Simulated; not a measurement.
# TlCl, PBE: a self-consistent calculation at fixed positions

Program: an electronic-structure code (development build), plane waves with its own PAW datasets. The system is an isolated atom, molecule or cluster in a periodic box.

## Input

Lengths are in Å, energies in eV and positions fractional. Keys for the starting density, mixing and convergence are left out.

```yaml
crystal:
  lattice:
    - [9.018316, 0.0, 0.0]
    - [0.0, 9.607428, 0.0]
    - [0.0, 0.0, 10.116314]
  atoms:
    - { symbol: Tl, position: [0.923578, 0.89684, 0.417622] }
    - { symbol: Cl, position: [0.666801, 0.998885, 0.249634] }
kpoints:
  mp_grid: { grid: [1, 1, 1], shift: [0.0, 0.0, 0.0] }
magnetization:
  spin_polarized: false
scf:
  occupations: { method: fermi_dirac }
  lower_state_search: "off"
hamiltonian:
  pseudopotentials: { kind: paw }
  xc: pbe
basis:
  ecutwfc: 420
```

## Result

- Free energy: -12524.2541 eV per cell, -6262.1271 eV per atom (its zero depends on the PAW datasets)
- Energy extrapolated to zero smearing: -12524.2541 eV per cell
- Valence electrons: 20
- k-points at the start of the run: 1
- Spin: not polarised

Electrons near each atom are the smooth valence density's integral over a sphere (radii in Å: Tl 1.40, Cl 1.28). The spheres may overlap, only waves up to 11 Å⁻¹ are summed, and the values aren't ionic charges.

| Atom | Electrons |
|---|---|
| Tl 1 | 11.06 |
| Cl 2 | 6.09 |

Long-wave Fourier components of the smooth valence density, as its integral over the cell times exp(-iG·r), in electrons:

| h k l | d, Å | Re | Im |
|---|---|---|---|
| 0 0 1 | 10.116 | -10.2 | -12.8 |
| 0 1 0 | 9.607 | 16.3 | 7.10 |
| 1 0 0 | 9.018 | 6.78 | 11.3 |
| 0 1 1 | 6.966 | -4.31 | -16.6 |
| 0 1 -1 | 6.966 | -11.0 | 5.06 |
| 1 0 1 | 6.732 | -0.28 | -5.88 |
| 1 0 -1 | 6.732 | -16.5 | -2.78 |
| 1 1 0 | 6.575 | 1.45 | 15.3 |
| 1 -1 0 | 6.575 | 7.52 | 3.76 |
| 1 1 1 | 5.513 | 5.90 | -7.25 |
| 1 1 -1 | 5.513 | -13.6 | -8.93 |
| 1 -1 1 | 5.513 | -4.33 | -0.51 |
| 1 -1 -1 | 5.513 | -13.2 | 3.64 |
| 0 0 2 | 5.058 | -0.59 | 8.55 |

This state isn't known to be the ground state.
